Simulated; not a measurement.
# K4H4, r2SCAN: a self-consistent calculation at fixed positions

Program: an electronic-structure code (development build), plane waves with its own PAW datasets. The cell is disordered. It was generated, and needn't be a real material.

## Input

Lengths are in Å, energies in eV and positions fractional. Keys for the starting density, mixing and convergence are left out.

```yaml
crystal:
  lattice:
    - [5.714818, -0.986197, 0.563567]
    - [-1.556875, 5.830726, 0.065757]
    - [-1.084494, -0.692327, 6.316326]
  atoms:
    - { symbol: K, position: [0.814781, 0.603568, 0.212462] }
    - { symbol: K, position: [0.102514, 0.270101, 0.9388] }
    - { symbol: K, position: [0.461431, 0.945554, 0.065154] }
    - { symbol: K, position: [0.365914, 0.666511, 0.544635] }
    - { symbol: H, position: [0.146541, 0.906703, 0.742126] }
    - { symbol: H, position: [0.341554, 0.225861, 0.312158] }
    - { symbol: H, position: [0.278789, 0.207787, 0.590612] }
    - { symbol: H, position: [0.715971, 0.258585, 0.713651] }
kpoints:
  mp_grid: { grid: [4, 4, 3], shift: [0.5, 0.0, 0.0] }
magnetization:
  spin_polarized: false
scf:
  occupations: { method: fermi_dirac }
  lower_state_search: "off"
hamiltonian:
  pseudopotentials: { kind: paw }
  xc: r2scan
basis:
  ecutwfc: 500
```

## Result

- Free energy: -6229.9420 eV per cell, -778.7428 eV per atom (its zero depends on the PAW datasets)
- Energy extrapolated to zero smearing: -6229.9145 eV per cell
- Valence electrons: 40
- k-points at the start of the run: 24
- Spin: not polarised

Electrons near each atom are the smooth valence density's integral over a sphere (radii in Å: K 1.40, H 0.66). The spheres may overlap, only waves up to 11 Å⁻¹ are summed, and the values aren't ionic charges.

| Atom | Electrons |
|---|---|
| K 1 | 7.82 |
| K 2 | 7.87 |
| K 3 | 7.86 |
| K 4 | 7.83 |
| H 5 | 0.57 |
| H 6 | 0.56 |
| H 7 | 0.52 |
| H 8 | 0.56 |

Long-wave Fourier components of the smooth valence density, as its integral over the cell times exp(-iG·r), in electrons:

| h k l | d, Å | Re | Im |
|---|---|---|---|
| 0 0 1 | 6.417 | 6.86 | -3.48 |
| 0 1 0 | 5.473 | -2.20 | 3.15 |
| 1 0 0 | 5.283 | -3.44 | -6.47 |
| 1 -1 0 | 4.986 | -3.23 | 4.05 |
| 0 1 -1 | 4.336 | 0.92 | -9.21 |
| 1 0 -1 | 4.249 | -3.20 | 0.10 |
| 0 1 1 | 4.012 | 11.5 | -4.66 |
| 1 -1 -1 | 3.945 | 6.92 | -1.31 |
| 1 -1 1 | 3.930 | -9.56 | -0.51 |
| 1 0 1 | 3.927 | 10.9 | 3.39 |
| 0 0 2 | 3.209 | 5.30 | -6.07 |
| 1 1 0 | 3.191 | -7.36 | -10.2 |
| 1 -2 0 | 2.996 | -7.46 | 5.91 |
| 1 1 -1 | 2.971 | -10.8 | -13.2 |

This state isn't known to be the ground state.
